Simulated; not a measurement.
# Sb4Nb5, a composed functional: a self-consistent calculation at fixed positions

Program: an electronic-structure code (development build), plane waves with its own PAW datasets. The cell matches entry 1538078 of the Crystallography Open Database, at 1.001 times its volume per atom.

## Input

Lengths are in Å, energies in eV and positions fractional. Keys for the starting density, mixing and convergence are left out.

```yaml
crystal:
  lattice:
    - [-5.15855005, 5.15855005, 1.77883451]
    - [5.15855005, -5.15855005, 1.77883451]
    - [5.15855005, 5.15855005, -1.77883451]
  atoms:
    - { symbol: Sb, position: [0.28, 0.06, 0.34] }
    - { symbol: Sb, position: [0.06, 0.72, 0.78] }
    - { symbol: Sb, position: [0.72, 0.94, 0.66] }
    - { symbol: Sb, position: [0.94, 0.28, 0.22] }
    - { symbol: Nb, position: [0.38, 0.31, 0.69] }
    - { symbol: Nb, position: [0.31, 0.62, 0.93] }
    - { symbol: Nb, position: [0.62, 0.69, 0.31] }
    - { symbol: Nb, position: [0.69, 0.38, 0.07] }
    - { symbol: Nb, position: [0.0, 0.0, 0.0] }
kpoints:
  mp_grid: { grid: [5, 5, 3], shift: [0.0, 0.0, 0.5] }
magnetization:
  spin_polarized: false
scf:
  occupations: { method: gaussian, width: 0.0783 }
  lower_state_search: "off"
hamiltonian:
  pseudopotentials: { kind: paw }
  xc:
    exchange: { pbe: { weight: 1.0, kappa: 0.773, mu: 0.26 } }
    correlation: pbe
basis:
  ecutwfc: 420
```

## Result

- Free energy: -48960.8016 eV per cell, -5440.0891 eV per atom (its zero depends on the PAW datasets)
- Energy extrapolated to zero smearing: -48960.7950 eV per cell
- Valence electrons: 125
- k-points at the start of the run: 38
- Spin: not polarised

Electrons near each atom are the smooth valence density's integral over a sphere (radii in Å: Sb 1.40, Nb 1.40). The spheres may overlap, only waves up to 11 Å⁻¹ are summed, and the values aren't ionic charges.

| Atom | Electrons |
|---|---|
| Sb 1 | 13.43 |
| Sb 2 | 13.43 |
| Sb 3 | 13.43 |
| Sb 4 | 13.43 |
| Nb 5 | 11.47 |
| Nb 6 | 11.48 |
| Nb 7 | 11.47 |
| Nb 8 | 11.48 |
| Nb 9 | 11.50 |

Long-wave Fourier components of the smooth valence density, as its integral over the cell times exp(-iG·r), in electrons:

| h k l | d, Å | Re | Im |
|---|---|---|---|
| 0 0 1 | 7.295 | 14.5 | 0.00 |
| 1 -1 0 | 7.295 | 14.4 | 0.00 |
| 1 -1 1 | 5.159 | -8.23 | 0.00 |
| 1 -1 -1 | 5.159 | -8.23 | 0.00 |
| 0 0 2 | 3.648 | -21.1 | 0.00 |
| 2 -2 0 | 3.648 | -21.1 | 0.00 |
| 1 0 0 | 3.363 | 5.22 | 0.00 |
| 0 1 0 | 3.363 | 5.22 | 0.00 |
| 0 1 -1 | 3.363 | 5.22 | 0.00 |
| 1 0 -1 | 3.363 | 5.23 | 0.00 |
| 1 -1 2 | 3.263 | 9.96 | 0.00 |
| 1 -1 -2 | 3.263 | -5.64 | 0.00 |
| 2 -2 1 | 3.263 | -5.65 | 0.00 |
| 2 -2 -1 | 3.263 | 9.96 | 0.00 |

This state isn't known to be the ground state.
